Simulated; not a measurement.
# YOs2Si2, PBE: a self-consistent calculation at fixed positions

Program: an electronic-structure code (development build), plane waves with its own PAW datasets. The cell is a slab in vacuum. It was generated, and needn't be a real material.

## Input

Lengths are in Å, energies in eV and positions fractional. Keys for the starting density, mixing and convergence are left out.

```yaml
crystal:
  lattice:
    - [4.190509, 0.0, 0.0]
    - [2.150976, 5.20739, 0.0]
    - [0.0, 0.0, 11.184003]
  atoms:
    - { symbol: "Y", position: [0.90317, 0.162621, 0.186664] }
    - { symbol: Os, position: [0.211744, 0.579908, 0.088244] }
    - { symbol: Os, position: [0.600301, 0.740002, 0.248801] }
    - { symbol: Si, position: [0.251037, 0.516202, 0.296884] }
    - { symbol: Si, position: [0.615394, 0.802265, 0.032437] }
kpoints:
  mp_grid: { grid: [5, 4, 1], shift: [0.5, 0.5, 0.0] }
magnetization:
  spin_polarized: false
scf:
  occupations: { method: fermi_dirac }
  lower_state_search: "off"
hamiltonian:
  pseudopotentials: { kind: paw }
  xc: pbe
basis:
  ecutwfc: 420
```

## Result

- Free energy: -27886.1262 eV per cell, -5577.2252 eV per atom (its zero depends on the PAW datasets)
- Energy extrapolated to zero smearing: -27886.0351 eV per cell
- Valence electrons: 51
- k-points at the start of the run: 10
- Spin: not polarised

Electrons near each atom are the smooth valence density's integral over a sphere (radii in Å: Y 1.40, Os 1.40, Si 1.40). The spheres may overlap, only waves up to 11 Å⁻¹ are summed, and the values aren't ionic charges.

| Atom | Electrons |
|---|---|
| Y 1 | 8.78 |
| Os 2 | 14.83 |
| Os 3 | 14.86 |
| Si 4 | 3.61 |
| Si 5 | 3.39 |

Long-wave Fourier components of the smooth valence density, as its integral over the cell times exp(-iG·r), in electrons:

| h k l | d, Å | Re | Im |
|---|---|---|---|
| 0 0 1 | 11.184 | 19.6 | -37.0 |
| 0 0 2 | 5.592 | -13.2 | -17.9 |
| 0 1 0 | 5.207 | -9.87 | 15.2 |
| 0 1 1 | 4.721 | 4.07 | 9.94 |
| 0 1 -1 | 4.721 | -16.8 | -0.20 |
| 1 1 0 | 3.902 | 1.61 | -0.39 |
| 1 0 0 | 3.873 | -2.36 | -1.14 |
| 0 1 2 | 3.811 | -2.27 | 1.69 |
| 0 1 -2 | 3.811 | -5.54 | -8.47 |
| 0 0 3 | 3.728 | -4.92 | 2.60 |
| 1 1 1 | 3.684 | -1.42 | 5.64 |
| 1 1 -1 | 3.684 | 7.66 | 7.45 |
| 1 0 1 | 3.660 | 5.66 | -2.96 |
| 1 0 -1 | 3.660 | 0.18 | -8.79 |

This state isn't known to be the ground state.
